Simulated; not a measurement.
# Ni4Sb4S4, a composed functional: a self-consistent calculation at fixed positions

Program: an electronic-structure code (development build), plane waves with its own PAW datasets. The cell is a known structure type with other elements put in, at an estimated volume. It was generated, and needn't be a real material.

## Input

Lengths are in Å, energies in eV and positions fractional. Keys for the starting density, mixing and convergence are left out.

```yaml
crystal:
  lattice:
    - [5.92803469, 0.0, 0.0]
    - [0.0, 5.83940938, 0.0]
    - [2.23314612, 0.0, 5.49132917]
  atoms:
    - { symbol: Ni, position: [0.7, 0.015, 0.3] }
    - { symbol: Ni, position: [0.3, 0.515, 0.2] }
    - { symbol: Ni, position: [0.3, 0.985, 0.7] }
    - { symbol: Ni, position: [0.7, 0.485, 0.8] }
    - { symbol: Sb, position: [0.148, 0.13, 0.132] }
    - { symbol: Sb, position: [0.852, 0.63, 0.368] }
    - { symbol: Sb, position: [0.852, 0.87, 0.868] }
    - { symbol: Sb, position: [0.148, 0.37, 0.632] }
    - { symbol: S, position: [0.645, 0.144, 0.667] }
    - { symbol: S, position: [0.355, 0.644, 0.833] }
    - { symbol: S, position: [0.355, 0.856, 0.333] }
    - { symbol: S, position: [0.645, 0.356, 0.167] }
kpoints:
  mp_grid: { grid: [4, 3, 4], shift: [0.0, 0.0, 0.0] }
magnetization:
  spin_polarized: false
scf:
  occupations: { method: tetrahedron }
  lower_state_search: "off"
hamiltonian:
  pseudopotentials: { kind: paw }
  xc: { exchange: pbe, correlation: lda }
basis:
  ecutwfc: 420
```

## Result

- Free energy: -53324.1027 eV per cell, -4443.6752 eV per atom (its zero depends on the PAW datasets)
- Valence electrons: 156
- k-points at the start of the run: 20
- Spin: not polarised

Electrons near each atom are the smooth valence density's integral over a sphere (radii in Å: Ni 1.38, Sb 1.40, S 1.32). The spheres may overlap, only waves up to 11 Å⁻¹ are summed, and the values aren't ionic charges.

| Atom | Electrons |
|---|---|
| Ni 1 | 18.38 |
| Ni 2 | 18.38 |
| Ni 3 | 18.38 |
| Ni 4 | 18.38 |
| Sb 5 | 13.29 |
| Sb 6 | 13.29 |
| Sb 7 | 13.29 |
| Sb 8 | 13.29 |
| S 9 | 5.67 |
| S 10 | 5.67 |
| S 11 | 5.67 |
| S 12 | 5.67 |

Long-wave Fourier components of the smooth valence density, as the integral over the cell of the density times exp(-iG·r), in electrons:

| h k l | d, Å | Re | Im |
|---|---|---|---|
| 1 0 0 | 5.491 | -1.99 | 0.00 |
| 0 1 1 | 4.000 | -3.41 | 0.00 |
| 0 1 -1 | 4.000 | -3.41 | 0.00 |
| 1 1 0 | 4.000 | -10.4 | 0.00 |
| 1 -1 0 | 4.000 | 10.4 | 0.00 |
| 1 1 1 | 3.762 | 51.0 | 0.00 |
| 1 -1 1 | 3.762 | 51.0 | 0.00 |
| 1 0 2 | 2.938 | -36.1 | 0.00 |
| 0 2 0 | 2.920 | 48.5 | 0.00 |
| 1 1 -1 | 2.879 | -13.9 | 0.00 |
| 1 -1 -1 | 2.879 | -13.9 | 0.00 |
| 0 0 2 | 2.746 | -49.9 | 0.00 |
| 2 0 0 | 2.746 | -54.1 | 0.00 |
| 1 1 2 | 2.625 | -15.8 | 0.00 |

This state isn't known to be the ground state. Spin polarisation was switched off, and a magnetic state may lie much lower.
